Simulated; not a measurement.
# In2Co3Te2, a composed functional: a self-consistent calculation at fixed positions

Program: an electronic-structure code (development build), plane waves with its own PAW datasets. The cell is a known structure type with other elements put in, at an estimated volume. It was generated, and needn't be a real material.

## Input

Lengths are in Å, energies in eV and positions fractional. Keys for the starting density, mixing and convergence are left out.

```yaml
crystal:
  lattice:
    - [0.0, -3.273211, 4.701459]
    - [2.772499, -1.739861, -4.701459]
    - [3.145913, 1.739861, 4.701459]
  atoms:
    - { symbol: In, position: [0.0, 0.0, 0.0] }
    - { symbol: Co, position: [0.0, 0.5, 0.5] }
    - { symbol: Co, position: [0.5, 0.0, 0.5] }
    - { symbol: Co, position: [0.0, 0.0, 0.5] }
    - { symbol: Te, position: [0.721, 0.279, 0.837] }
    - { symbol: Te, position: [0.279, 0.721, 0.163] }
    - { symbol: In, position: [0.5, 0.5, 0.5] }
kpoints:
  mp_grid: { grid: [4, 4, 4], shift: [0.0, 0.0, 0.0] }
magnetization:
  spin_polarized: false
scf:
  occupations: { method: fermi_dirac }
  lower_state_search: "off"
hamiltonian:
  pseudopotentials: { kind: paw }
  xc: { exchange: { rpbe: 0.66, b88: 0.34 }, correlation: pbe }
basis:
  ecutwfc: 420
```

## Result

- Free energy: -40601.1650 eV per cell, -5800.1664 eV per atom (its zero depends on the PAW datasets)
- Energy extrapolated to zero smearing: -40601.0530 eV per cell
- Valence electrons: 109
- k-points at the start of the run: 13
- Spin: not polarised

Electrons near each atom are the smooth valence density's integral over a sphere (radii in Å: In 1.40, Co 1.39, Te 1.40). The spheres may overlap, only waves up to 11 Å⁻¹ are summed, and the values aren't ionic charges.

| Atom | Electrons |
|---|---|
| In 1 | 11.30 |
| Co 2 | 16.82 |
| Co 3 | 16.82 |
| Co 4 | 16.82 |
| Te 5 | 14.41 |
| Te 6 | 14.41 |
| In 7 | 11.34 |

Long-wave Fourier components of the smooth valence density, as its integral over the cell times exp(-iG·r), in electrons:

| h k l | d, Å | Re | Im |
|---|---|---|---|
| 0 0 1 | 4.908 | -32.0 | 0.00 |
| 0 1 0 | 4.702 | 10.4 | 0.00 |
| 1 0 0 | 4.702 | 10.4 | 0.00 |
| 1 -1 1 | 4.702 | 10.4 | 0.00 |
| 1 0 1 | 4.114 | -17.4 | 0.00 |
| 1 -1 0 | 4.114 | -17.4 | 0.00 |
| 0 1 -1 | 4.114 | -17.4 | 0.00 |
| 1 -1 2 | 2.956 | 16.1 | 0.00 |
| 0 1 1 | 2.956 | 16.1 | 0.00 |
| 1 0 -1 | 2.956 | 16.1 | 0.00 |
| 1 -2 1 | 2.864 | 20.1 | 0.00 |
| 2 -1 1 | 2.864 | 20.1 | 0.00 |
| 1 1 0 | 2.864 | 20.1 | 0.00 |
| 1 0 2 | 2.532 | -1.20 | 0.00 |

This state isn't known to be the ground state.
